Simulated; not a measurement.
# K4Si6, PBE: a self-consistent calculation at fixed positions

Program: an electronic-structure code (development build), plane waves with its own PAW datasets. The cell is a known structure type with other elements put in, at an estimated volume. It was generated, and needn't be a real material.

## Input

Lengths are in Å, energies in eV and positions fractional. Keys for the starting density, mixing and convergence are left out.

```yaml
crystal:
  lattice:
    - [0.0, 6.339593, 0.0]
    - [6.339593, 0.0, 0.0]
    - [3.169797, 3.169797, -7.574484]
  atoms:
    - { symbol: K, position: [0.25, 0.75, 0.5] }
    - { symbol: Si, position: [0.9941, 0.2891, 0.0118] }
    - { symbol: Si, position: [0.7109, 0.0059, 0.9882] }
    - { symbol: Si, position: [0.9941, 0.6991, 0.0118] }
    - { symbol: Si, position: [0.3009, 0.0059, 0.9882] }
    - { symbol: Si, position: [0.1398, 0.1398, 0.7204] }
    - { symbol: Si, position: [0.8602, 0.8602, 0.2796] }
    - { symbol: K, position: [0.388, 0.388, 0.224] }
    - { symbol: K, position: [0.612, 0.612, 0.776] }
    - { symbol: K, position: [0.75, 0.25, 0.5] }
kpoints:
  mp_grid: { grid: [3, 3, 3], shift: [0.0, 0.0, 0.0] }
magnetization:
  spin_polarized: false
scf:
  occupations: { method: gaussian, width: 0.0824 }
  lower_state_search: "off"
hamiltonian:
  pseudopotentials: { kind: paw }
  xc: pbe
basis:
  ecutwfc: 420
```

## Result

- Free energy: -9962.8365 eV per cell, -996.2836 eV per atom (its zero depends on the PAW datasets)
- Energy extrapolated to zero smearing: -9962.8308 eV per cell
- Valence electrons: 60
- k-points at the start of the run: 6
- Spin: not polarised

Electrons near each atom are the smooth valence density's integral over a sphere (radii in Å: K 1.40, Si 1.40). The spheres may overlap, only waves up to 11 Å⁻¹ are summed, and the values aren't ionic charges.

| Atom | Electrons |
|---|---|
| K 1 | 7.83 |
| Si 2 | 3.05 |
| Si 3 | 3.05 |
| Si 4 | 3.05 |
| Si 5 | 3.05 |
| Si 6 | 2.93 |
| Si 7 | 2.93 |
| K 8 | 7.82 |
| K 9 | 7.82 |
| K 10 | 7.83 |

Long-wave Fourier components of the smooth valence density, as its integral over the cell times exp(-iG·r), in electrons:

| h k l | d, Å | Re | Im |
|---|---|---|---|
| 0 0 1 | 7.574 | -1.24 | 0.00 |
| 0 1 0 | 5.848 | -3.32 | -0.27 |
| 1 0 0 | 5.848 | -3.32 | 0.27 |
| 1 0 1 | 5.848 | -3.32 | -0.27 |
| 0 1 1 | 5.848 | -3.32 | 0.27 |
| 1 1 1 | 4.483 | 1.86 | 0.00 |
| 1 -1 0 | 4.483 | 1.86 | 0.00 |
| 0 1 2 | 3.950 | 5.46 | 0.54 |
| 0 1 -1 | 3.950 | 5.46 | -0.54 |
| 1 0 2 | 3.950 | 5.46 | -0.54 |
| 1 0 -1 | 3.950 | 5.46 | 0.54 |
| 1 1 0 | 3.858 | 11.2 | 0.00 |
| 1 -1 1 | 3.858 | 11.2 | 0.00 |
| 1 1 2 | 3.858 | 11.2 | 0.00 |

This state isn't known to be the ground state.
